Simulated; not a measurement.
# Eu3S3, PBE: a self-consistent calculation at fixed positions

Program: an electronic-structure code (development build), plane waves with its own PAW datasets. The cell matches entry 1520921 of the Crystallography Open Database, at 1.009 times its volume per atom.

## Input

Lengths are in Å, energies in eV and positions fractional. Keys for the starting density, mixing and convergence are left out.

```yaml
crystal:
  lattice:
    - [0.0, 2.90037025, 14.86215969]
    - [2.88948828, 0.0, 14.86215969]
    - [2.88948828, 2.90037025, 0.0]
  atoms:
    - { symbol: Eu, position: [0.0, 0.0, 0.0] }
    - { symbol: Eu, position: [0.61009, 0.61409, 0.38591] }
    - { symbol: Eu, position: [0.38591, 0.38991, 0.61009] }
    - { symbol: S, position: [0.495, 0.505, 0.495] }
    - { symbol: S, position: [0.08951, 0.09131, 0.90869] }
    - { symbol: S, position: [0.90869, 0.91049, 0.08951] }
kpoints:
  mp_grid: { grid: [5, 5, 5], shift: [0.5, 0.5, 0.0] }
magnetization:
  spin_polarized: true
scf:
  occupations: { method: fermi_dirac }
hamiltonian:
  pseudopotentials: { kind: paw }
  xc: pbe
total_charge: 1
basis:
  ecutwfc: 420
```

## Result

- Free energy: -29022.0935 eV per cell, -4837.0156 eV per atom (its zero depends on the PAW datasets)
- Energy extrapolated to zero smearing: -29021.9327 eV per cell
- Valence electrons: 68
- k-points at the start of the run: 27
- Spin: collinear
- Total spin moment of the cell: about 20.0 μB

Electrons near each atom are the smooth valence density's integral over a sphere (radii in Å: Eu 1.40, S 1.32). The spheres may overlap, only waves up to 11 Å⁻¹ are summed, and the values aren't ionic charges. The spin moments are the program's own, from other spheres that don't overlap.

| Atom | Electrons | Spin moment, μB |
|---|---|---|
| Eu 1 | 14.72 | 6.38 |
| Eu 2 | 14.66 | 6.68 |
| Eu 3 | 14.66 | 6.68 |
| S 4 | 5.31 | -0.09 |
| S 5 | 5.35 | -0.07 |
| S 6 | 5.35 | -0.07 |

Long-wave Fourier components of the smooth valence density, as its integral over the cell times exp(-iG·r), in electrons:

| h k l | d, Å | Re | Im |
|---|---|---|---|
| 1 1 0 | 14.862 | 32.6 | 0.00 |
| 2 2 0 | 7.431 | -14.9 | 0.00 |
| 3 3 0 | 4.954 | -3.81 | 0.00 |
| 0 0 1 | 4.056 | -3.43 | -0.32 |
| 0 1 0 | 4.056 | -3.43 | 0.32 |
| 1 0 0 | 4.056 | -3.43 | -0.32 |
| 1 1 1 | 4.056 | -3.43 | -0.32 |
| 1 1 -1 | 3.784 | 18.5 | -0.02 |
| 1 2 0 | 3.784 | 18.5 | -0.02 |
| 2 1 0 | 3.784 | 18.5 | 0.02 |
| 2 2 1 | 3.784 | 18.5 | 0.02 |
| 4 4 0 | 3.716 | 32.2 | 0.00 |
| 3 3 1 | 3.372 | 21.1 | 0.11 |
| 2 2 -1 | 3.372 | 21.1 | -0.11 |

This state isn't known to be the ground state.
